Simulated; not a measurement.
# B2Er, r2SCAN: a self-consistent calculation at fixed positions

Program: an electronic-structure code (development build), plane waves with its own PAW datasets. The cell matches entry 1510664 of the Crystallography Open Database, at 0.990 times its volume per atom.

## Input

Lengths are in Å, energies in eV and positions fractional. Keys for the starting density, mixing and convergence are left out.

```yaml
crystal:
  lattice:
    - [3.25047593, 0.0, 0.0]
    - [-1.62523796, 2.8149925, 0.0]
    - [0.0, 0.0, 3.76691973]
  atoms:
    - { symbol: B, position: [0.3333, 0.6667, 0.5] }
    - { symbol: B, position: [0.6666, 0.3333, 0.5] }
    - { symbol: Er, position: [0.0, 0.0, 0.0] }
kpoints:
  mp_grid: { grid: [6, 6, 5], shift: [0.0, 0.0, 0.5] }
magnetization:
  spin_polarized: false
scf:
  occupations: { method: fermi_dirac, width: 0.0344 }
  lower_state_search: standard
hamiltonian:
  pseudopotentials: { kind: paw }
  xc: r2scan
basis:
  ecutwfc: 500
```

## Result

- Free energy: -12411.1687 eV per cell, -4137.0562 eV per atom (its zero depends on the PAW datasets)
- Energy extrapolated to zero smearing: -12411.1382 eV per cell
- Valence electrons: 28
- k-points at the start of the run: 92 (the crystal's symmetry wasn't imposed)
- Spin: not polarised

Electrons near each atom are the smooth valence density's integral over a sphere (radii in Å: B 1.15, Er 1.40). The spheres may overlap, only waves up to 11 Å⁻¹ are summed, and the values aren't ionic charges.

| Atom | Electrons |
|---|---|
| B 1 | 3.03 |
| B 2 | 3.03 |
| Er 3 | 20.25 |

Long-wave Fourier components of the smooth valence density, as its integral over the cell times exp(-iG·r), in electrons:

| h k l | d, Å | Re | Im |
|---|---|---|---|
| 0 0 1 | 3.767 | 12.8 | 0.00 |
| 1 0 0 | 2.815 | 12.6 | 0.00 |
| 1 -1 0 | 2.815 | 12.6 | 0.00 |
| 0 1 0 | 2.815 | 12.6 | 0.00 |
| 1 0 1 | 2.255 | 12.3 | 0.00 |
| 1 0 -1 | 2.255 | 12.3 | 0.00 |
| 1 -1 1 | 2.255 | 12.3 | 0.00 |
| 1 -1 -1 | 2.255 | 12.3 | 0.00 |
| 0 1 1 | 2.255 | 12.3 | 0.00 |
| 0 1 -1 | 2.255 | 12.3 | 0.00 |
| 0 0 2 | 1.883 | 10.1 | 0.00 |
| 2 -1 0 | 1.625 | 7.80 | 0.00 |
| 1 1 0 | 1.625 | 7.80 | 0.00 |
| 1 -2 0 | 1.625 | 7.80 | 0.00 |

This state isn't known to be the ground state.
